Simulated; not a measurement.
# Sr2CuBrO2S, r2SCAN: a self-consistent calculation at fixed positions

Program: an electronic-structure code (development build), plane waves with its own PAW datasets. The cell is a crystal's, with a point defect. It was generated, and needn't be a real material.

## Input

Lengths are in Å, energies in eV and positions fractional. Keys for the starting density, mixing and convergence are left out.

```yaml
crystal:
  lattice:
    - [2.092095, 3.597711, 0.007753]
    - [-2.107137, 3.606396, 0.038654]
    - [-2.175114, 1.268309, 10.156461]
  atoms:
    - { symbol: Sr, position: [0.796873, 0.498661, 0.254895] }
    - { symbol: Sr, position: [0.169089, 0.51274, 0.775736] }
    - { symbol: Cu, position: [0.553931, 0.996655, 0.492964] }
    - { symbol: Br, position: [0.98997, 0.995519, 0.011064] }
    - { symbol: O, position: [0.419728, 0.159617, 0.306707] }
    - { symbol: O, position: [0.642631, 0.769497, 0.671689] }
    - { symbol: S, position: [0.122451, 0.786691, 0.422311] }
kpoints:
  mp_grid: { grid: [5, 5, 2], shift: [0.5, 0.5, 0.0] }
magnetization:
  spin_polarized: true
  magnetic_field: 70.81
scf:
  occupations: { method: gaussian, width: 0.1867 }
hamiltonian:
  pseudopotentials: { kind: paw }
  xc: r2scan
total_charge: -1
basis:
  ecutwfc: 500
```

## Result

- Free energy: -18576.3069 eV per cell, -2653.7581 eV per atom (its zero depends on the PAW datasets)
- Energy extrapolated to zero smearing: -18576.3026 eV per cell
- Valence electrons: 65
- k-points at the start of the run: 26
- Spin: collinear
- Total spin moment of the cell: about 1.0 μB

Electrons near each atom are the smooth valence density's integral over a sphere (radii in Å: Sr 1.40, Cu 1.40, Br 1.40, O 0.95, S 1.32). The spheres may overlap, only waves up to 11 Å⁻¹ are summed, and the values aren't ionic charges. The spin moments are the program's own, from other spheres that don't overlap.

| Atom | Electrons | Spin moment, μB |
|---|---|---|
| Sr 1 | 8.22 | 0.01 |
| Sr 2 | 8.22 | 0.00 |
| Cu 3 | 19.12 | 0.44 |
| Br 4 | 6.16 | 0.01 |
| O 5 | 5.72 | 0.17 |
| O 6 | 5.72 | 0.03 |
| S 7 | 5.47 | 0.18 |

Long-wave Fourier components of the smooth valence density, as its integral over the cell times exp(-iG·r), in electrons:

| h k l | d, Å | Re | Im |
|---|---|---|---|
| 0 0 1 | 10.132 | -20.8 | -4.49 |
| 0 0 2 | 5.066 | 3.31 | 6.38 |
| 0 1 1 | 3.616 | -21.7 | -7.37 |
| 1 0 0 | 3.593 | -11.6 | 5.02 |
| 1 1 0 | 3.571 | -20.6 | 6.58 |
| 1 0 -1 | 3.528 | 16.1 | -6.35 |
| 0 1 0 | 3.519 | 12.2 | 4.88 |
| 1 1 1 | 3.515 | 14.5 | -6.02 |
| 0 0 3 | 3.377 | -4.81 | -3.21 |
| 0 1 2 | 3.303 | 30.6 | 2.88 |
| 1 0 1 | 3.261 | 21.6 | -3.17 |
| 1 1 -1 | 3.239 | 22.3 | -3.44 |
| 1 0 -2 | 3.120 | -15.2 | 2.26 |
| 1 1 2 | 3.116 | -7.08 | 6.16 |

This state isn't known to be the ground state.
